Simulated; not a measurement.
# Sc8Sb4, a composed functional: a self-consistent calculation at fixed positions

Program: an electronic-structure code (development build), plane waves with its own PAW datasets. The cell is a slab in vacuum. It was generated, and needn't be a real material.

## Input

Lengths are in Å, energies in eV and positions fractional. Keys for the starting density, mixing and convergence are left out.

```yaml
crystal:
  lattice:
    - [4.122386, 0.0, 0.0]
    - [-0.20154, -8.906289, 0.0]
    - [0.0, 0.0, 19.135937]
  atoms:
    - { symbol: Sc, position: [0.767336, 0.215754, 0.169643] }
    - { symbol: Sc, position: [0.719427, 0.476472, 0.365175] }
    - { symbol: Sc, position: [0.232901, 0.102756, 0.076474] }
    - { symbol: Sc, position: [0.272537, 0.341743, 0.269097] }
    - { symbol: Sc, position: [0.225538, 0.479424, 0.107959] }
    - { symbol: Sc, position: [0.246764, 0.718908, 0.297362] }
    - { symbol: Sc, position: [0.765126, 0.829109, 0.143259] }
    - { symbol: Sc, position: [0.76091, 0.101652, 0.332866] }
    - { symbol: Sb, position: [0.269997, 0.766564, 0.033572] }
    - { symbol: Sb, position: [0.257865, 0.030621, 0.22699] }
    - { symbol: Sb, position: [0.758431, 0.296355, 0.024968] }
    - { symbol: Sb, position: [0.73862, 0.551562, 0.21286] }
kpoints:
  mp_grid: { grid: [5, 2, 1], shift: [0.0, 0.5, 0.0] }
magnetization:
  spin_polarized: false
scf:
  occupations: { method: fermi_dirac }
  lower_state_search: "off"
hamiltonian:
  pseudopotentials: { kind: paw }
  xc: { exchange: { rpbe: 0.79, slater: 0.21 }, correlation: lyp }
basis:
  ecutwfc: 420
```

## Result

- Free energy: -42784.0878 eV per cell, -3565.3406 eV per atom (its zero depends on the PAW datasets)
- Energy extrapolated to zero smearing: -42783.8387 eV per cell
- Valence electrons: 148
- k-points at the start of the run: 5
- Spin: not polarised

Electrons near each atom are the smooth valence density's integral over a sphere (radii in Å: Sc 1.40, Sb 1.40). The spheres may overlap, only waves up to 11 Å⁻¹ are summed, and the values aren't ionic charges.

| Atom | Electrons |
|---|---|
| Sc 1 | 9.76 |
| Sc 2 | 9.43 |
| Sc 3 | 9.58 |
| Sc 4 | 9.68 |
| Sc 5 | 9.48 |
| Sc 6 | 9.38 |
| Sc 7 | 9.47 |
| Sc 8 | 9.40 |
| Sb 9 | 13.13 |
| Sb 10 | 13.40 |
| Sb 11 | 13.25 |
| Sb 12 | 13.42 |

Long-wave Fourier components of the smooth valence density, as the integral over the cell of the density times exp(-iG·r), in electrons:

| h k l | d, Å | Re | Im |
|---|---|---|---|
| 0 0 1 | 19.136 | 47.6 | -103 |
| 0 0 2 | 9.568 | -24.6 | -30.4 |
| 0 1 0 | 8.906 | -6.48 | -12.3 |
| 0 1 1 | 8.075 | -4.60 | 1.80 |
| 0 1 -1 | 8.075 | 11.6 | -6.86 |
| 0 1 2 | 6.519 | 0.52 | -4.37 |
| 0 1 -2 | 6.519 | 0.69 | 7.16 |
| 0 0 3 | 6.379 | 15.3 | -3.32 |
| 0 1 3 | 5.186 | -4.52 | -1.56 |
| 0 1 -3 | 5.186 | -3.44 | -4.26 |
| 0 0 4 | 4.784 | 10.8 | -21.5 |
| 0 2 0 | 4.453 | -3.99 | -5.86 |
| 0 2 1 | 4.337 | -28.4 | -2.80 |
| 0 2 -1 | 4.337 | -8.63 | 14.5 |

This state isn't known to be the ground state.
